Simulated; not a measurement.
# I2O2Cl2, r2SCAN: a self-consistent calculation at fixed positions

Program: an electronic-structure code (development build), plane waves with its own PAW datasets. The cell is a known structure type with other elements put in, at an estimated volume. It was generated, and needn't be a real material.

## Input

Lengths are in Å, energies in eV and positions fractional. Keys for the starting density, mixing and convergence are left out.

```yaml
crystal:
  lattice:
    - [4.064557, 0.0, 0.0]
    - [0.0, 4.064557, 0.0]
    - [0.0, 0.0, 7.689929]
  atoms:
    - { symbol: I, position: [0.25, 0.25, 0.1714] }
    - { symbol: I, position: [0.75, 0.75, 0.8286] }
    - { symbol: O, position: [0.25, 0.75, 0.0] }
    - { symbol: O, position: [0.75, 0.25, 0.0] }
    - { symbol: Cl, position: [0.25, 0.25, 0.6459] }
    - { symbol: Cl, position: [0.75, 0.75, 0.3541] }
kpoints:
  mp_grid: { grid: [5, 5, 3], shift: [0.5, 0.5, 0.0] }
magnetization:
  spin_polarized: false
scf:
  occupations: { method: cold, width: 0.0153 }
  lower_state_search: "off"
hamiltonian:
  pseudopotentials: { kind: paw }
  xc: r2scan
basis:
  ecutwfc: 500
```

## Result

- Free energy: -18351.9226 eV per cell, -3058.6538 eV per atom (its zero depends on the PAW datasets)
- Energy extrapolated to zero smearing: -18351.9222 eV per cell
- Valence electrons: 60
- k-points at the start of the run: 12
- Spin: not polarised

Electrons near each atom are the smooth valence density's integral over a sphere (radii in Å: I 1.40, O 0.95, Cl 1.28). The spheres may overlap, only waves up to 11 Å⁻¹ are summed, and the values aren't ionic charges.

| Atom | Electrons |
|---|---|
| I 1 | 14.67 |
| I 2 | 14.67 |
| O 3 | 5.43 |
| O 4 | 5.43 |
| Cl 5 | 6.07 |
| Cl 6 | 6.07 |

Long-wave Fourier components of the smooth valence density, as its integral over the cell times exp(-iG·r), in electrons:

| h k l | d, Å | Re | Im |
|---|---|---|---|
| 0 0 1 | 7.690 | 18.2 | 0.00 |
| 0 0 2 | 3.845 | -5.43 | 0.00 |
| 0 1 1 | 3.594 | -13.1 | 0.00 |
| 0 1 -1 | 3.594 | 13.1 | 0.00 |
| 1 0 1 | 3.594 | -13.1 | 0.00 |
| 1 0 -1 | 3.594 | 13.1 | 0.00 |
| 1 1 0 | 2.874 | -17.2 | 0.00 |
| 1 -1 0 | 2.874 | 17.2 | 0.00 |
| 0 1 2 | 2.793 | -21.6 | 0.00 |
| 0 1 -2 | 2.793 | 21.6 | 0.00 |
| 1 0 2 | 2.793 | -21.6 | 0.00 |
| 1 0 -2 | 2.793 | 21.6 | 0.00 |
| 1 1 1 | 2.692 | 3.04 | 0.00 |
| 1 1 -1 | 2.692 | 3.04 | 0.00 |

This state isn't known to be the ground state.
